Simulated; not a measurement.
# Ni2TiGaLi4I4, a composed functional: a self-consistent calculation at fixed positions

Program: an electronic-structure code (development build), plane waves with its own PAW datasets. The cell is a stack of two films. It was generated, and needn't be a real material.

## Input

Lengths are in Å, energies in eV and positions fractional. Keys for the starting density, mixing and convergence are left out.

```yaml
crystal:
  lattice:
    - [4.175181, 0.006206, -0.055757]
    - [2.082216, -3.734482, 0.051303]
    - [-0.240195, -0.393871, 18.380639]
  atoms:
    - { symbol: Ni, position: [0.937591, 0.189938, 0.058384] }
    - { symbol: Ni, position: [0.521764, 0.887138, 0.166708] }
    - { symbol: Ti, position: [0.311539, 0.476308, 0.121733] }
    - { symbol: Ga, position: [0.524624, 0.886087, 0.020657] }
    - { symbol: Li, position: [0.666059, 0.322021, 0.336371] }
    - { symbol: Li, position: [0.957979, 0.754644, 0.548291] }
    - { symbol: Li, position: [0.300475, 0.996758, 0.749556] }
    - { symbol: Li, position: [0.647476, 0.275794, 0.944466] }
    - { symbol: I, position: [0.970915, 0.705273, 0.260857] }
    - { symbol: I, position: [0.317347, 0.941827, 0.43837] }
    - { symbol: I, position: [0.583246, 0.379002, 0.640514] }
    - { symbol: I, position: [0.931851, 0.678016, 0.828954] }
kpoints:
  mp_grid: { grid: [5, 5, 1], shift: [0.5, 0.0, 0.0] }
magnetization:
  spin_polarized: false
scf:
  occupations: { method: fermi_dirac }
  lower_state_search: "off"
hamiltonian:
  pseudopotentials: { kind: paw }
  xc: { exchange: { pbe: 0.14, slater: 0.86 }, correlation: pbe }
basis:
  ecutwfc: 420
```

## Result

- Free energy: -47746.3021 eV per cell, -3978.8585 eV per atom (its zero depends on the PAW datasets)
- Energy extrapolated to zero smearing: -47746.2310 eV per cell
- Valence electrons: 141
- k-points at the start of the run: 13
- Spin: not polarised

Electrons near each atom are the smooth valence density's integral over a sphere (radii in Å: Ni 1.38, Ti 1.40, Ga 1.40, Li 1.40, I 1.40). The spheres may overlap, only waves up to 11 Å⁻¹ are summed, and the values aren't ionic charges.

| Atom | Electrons |
|---|---|
| Ni 1 | 17.59 |
| Ni 2 | 17.75 |
| Ti 3 | 10.79 |
| Ga 4 | 12.05 |
| Li 5 | 2.56 |
| Li 6 | 2.45 |
| Li 7 | 2.51 |
| Li 8 | 2.68 |
| I 9 | 15.17 |
| I 10 | 15.08 |
| I 11 | 15.08 |
| I 12 | 15.07 |

Long-wave Fourier components of the smooth valence density, as its integral over the cell times exp(-iG·r), in electrons:

| h k l | d, Å | Re | Im |
|---|---|---|---|
| 0 0 1 | 18.363 | 26.0 | -24.7 |
| 0 0 2 | 9.182 | 0.90 | -27.5 |
| 0 0 3 | 6.121 | -7.47 | -19.1 |
| 0 0 4 | 4.591 | -8.69 | -7.28 |
| 0 1 0 | 3.735 | 11.0 | 17.5 |
| 0 1 1 | 3.691 | 17.0 | -16.2 |
| 0 0 5 | 3.673 | 14.9 | -37.2 |
| 1 0 0 | 3.647 | -7.64 | 5.62 |
| 1 1 0 | 3.641 | -9.41 | -5.87 |
| 0 1 -1 | 3.630 | -6.15 | 16.6 |
| 1 0 -1 | 3.607 | 15.5 | 7.23 |
| 1 1 -1 | 3.573 | -5.43 | -13.7 |
| 1 1 1 | 3.570 | -20.4 | 8.63 |
| 1 0 1 | 3.548 | -3.14 | 14.1 |

This state isn't known to be the ground state.
